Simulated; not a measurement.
# SiCaB4Li2, PBE: a self-consistent calculation at fixed positions

Program: an electronic-structure code (development build), plane waves with its own PAW datasets. The cell is a known structure type with other elements put in, then strained and with its atoms displaced. It was generated, and needn't be a real material.

## Input

Lengths are in Å, energies in eV and positions fractional. Keys for the starting density, mixing and convergence are left out.

```yaml
crystal:
  lattice:
    - [-2.416625, 2.372173, 3.117649]
    - [2.556733, -2.498464, 3.324944]
    - [2.467962, 2.549801, -3.215921]
  atoms:
    - { symbol: Si, position: [0.006477, 0.013502, 0.028215] }
    - { symbol: Ca, position: [0.497149, 0.498676, 0.989344] }
    - { symbol: B, position: [0.333268, 0.315096, 0.353734] }
    - { symbol: B, position: [0.665744, 0.050675, 0.018818] }
    - { symbol: B, position: [0.974547, 0.953968, 0.640653] }
    - { symbol: B, position: [0.06058, 0.678152, 0.028269] }
    - { symbol: Li, position: [0.739452, 0.259045, 0.483974] }
    - { symbol: Li, position: [0.240313, 0.752073, 0.498059] }
kpoints:
  mp_grid: { grid: [5, 5, 5], shift: [0.5, 0.0, 0.5] }
magnetization:
  spin_polarized: false
scf:
  occupations: { method: fermi_dirac }
  lower_state_search: "off"
hamiltonian:
  pseudopotentials: { kind: paw }
  xc: pbe
basis:
  ecutwfc: 420
```

## Result

- Free energy: -3467.0185 eV per cell, -433.3773 eV per atom (its zero depends on the PAW datasets)
- Energy extrapolated to zero smearing: -3466.9729 eV per cell
- Valence electrons: 32
- k-points at the start of the run: 63
- Spin: not polarised

Electrons near each atom are the smooth valence density's integral over a sphere (radii in Å: Si 1.40, Ca 1.40, B 1.15, Li 1.40). The spheres may overlap, only waves up to 11 Å⁻¹ are summed, and the values aren't ionic charges.

| Atom | Electrons |
|---|---|
| Si 1 | 6.03 |
| Ca 2 | 8.95 |
| B 3 | 3.18 |
| B 4 | 3.08 |
| B 5 | 2.92 |
| B 6 | 2.97 |
| Li 7 | 4.03 |
| Li 8 | 4.05 |

Long-wave Fourier components of the smooth valence density, as its integral over the cell times exp(-iG·r), in electrons:

| h k l | d, Å | Re | Im |
|---|---|---|---|
| 0 1 0 | 4.045 | -2.91 | -0.35 |
| 0 1 -1 | 3.986 | -2.63 | 0.43 |
| 1 0 -1 | 3.876 | -3.32 | 0.37 |
| 1 0 0 | 3.834 | -3.16 | -0.62 |
| 0 0 1 | 3.552 | 5.30 | -0.73 |
| 1 -1 0 | 3.475 | 4.83 | -0.73 |
| 1 1 -1 | 3.217 | 1.71 | -0.08 |
| 1 -1 -1 | 2.510 | 6.18 | 0.08 |
| 1 -1 1 | 2.459 | 6.02 | 1.18 |
| 0 2 -1 | 2.433 | 8.67 | -3.84 |
| 1 1 0 | 2.387 | 8.38 | 3.01 |
| 1 1 -2 | 2.382 | 7.86 | 1.99 |
| 2 0 -1 | 2.294 | 7.60 | -2.53 |
| 0 1 1 | 2.143 | -4.26 | 0.80 |

This state isn't known to be the ground state.
